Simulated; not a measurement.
# CrP, r2SCAN +U with spin-orbit coupling: a self-consistent calculation at fixed positions

Program: an electronic-structure code (development build), plane waves with its own PAW datasets. The cell is a known structure type with other elements put in, at an estimated volume. It was generated, and needn't be a real material.

## Input

Lengths are in Å, energies in eV and positions fractional. Keys for the starting density, mixing and convergence are left out.

```yaml
crystal:
  lattice:
    - [0.0, 2.71291899, 2.71291899]
    - [2.71291899, 0.0, 2.71291899]
    - [2.71291899, 2.71291899, 0.0]
  atoms:
    - { symbol: Cr, position: [0.0, 0.0, 0.0] }
    - { symbol: P, position: [0.25, 0.25, 0.25] }
kpoints:
  mp_grid: { grid: [6, 6, 6], shift: [0.0, 0.0, 0.0] }
magnetization:
  noncollinear: true
  spin_orbit: true
scf:
  occupations: { method: fermi_dirac, width: 0.0116 }
hamiltonian:
  pseudopotentials: { kind: paw_fr }
  xc: r2scan
  hubbard:
    projectors: all-electron-ortho-atomic
    sites: [{ species: Cr, l: d, u: 6.79, j: 0.84 }]
basis:
  ecutwfc: 500
```

## Result

- Free energy: -4134.3978 eV per cell, -2067.1989 eV per atom (its zero depends on the PAW datasets)
- Energy extrapolated to zero smearing: -4134.3974 eV per cell
- Valence electrons: 19
- k-points at the start of the run: 112 (the crystal's symmetry wasn't imposed)
- Spin: spinor wavefunctions, with every site's spin moment under 0.01 μB

Electrons near each atom are the smooth valence density's integral over a sphere (radii in Å: Cr 1.40, P 1.39). The spheres may overlap, only waves up to 11 Å⁻¹ are summed, and the values aren't ionic charges.

| Atom | Electrons |
|---|---|
| Cr 1 | 13.29 |
| P 2 | 4.82 |

Eigenvalues of the Hubbard occupation matrices (spin and orbital together):

- Cr 1 3d: 0.07 0.07 0.19 0.19 0.20 0.20 0.89 0.89 0.96 0.96

Long-wave Fourier components of the smooth valence density, as the integral over the cell of the density times exp(-iG·r), in electrons:

| h k l | d, Å | Re | Im |
|---|---|---|---|
| 0 0 1 | 3.133 | 9.52 | -2.02 |
| 0 1 0 | 3.133 | 9.52 | -2.02 |
| 1 0 0 | 3.133 | 9.52 | -2.02 |
| 1 1 1 | 3.133 | 9.52 | 2.02 |
| 0 1 1 | 2.713 | 7.34 | 0.00 |
| 1 0 1 | 2.713 | 7.34 | 0.00 |
| 1 1 0 | 2.713 | 7.16 | 0.00 |
| 0 1 -1 | 1.918 | 6.43 | 0.00 |
| 1 0 -1 | 1.918 | 6.43 | 0.00 |
| 1 1 2 | 1.918 | 6.66 | 0.00 |
| 1 -1 0 | 1.918 | 6.66 | 0.00 |
| 1 2 1 | 1.918 | 6.43 | 0.00 |
| 2 1 1 | 1.918 | 6.43 | 0.00 |
| 0 1 2 | 1.636 | 5.12 | -0.20 |

A later search on this cell and these settings reached a lower state, so the state above isn't the ground state.
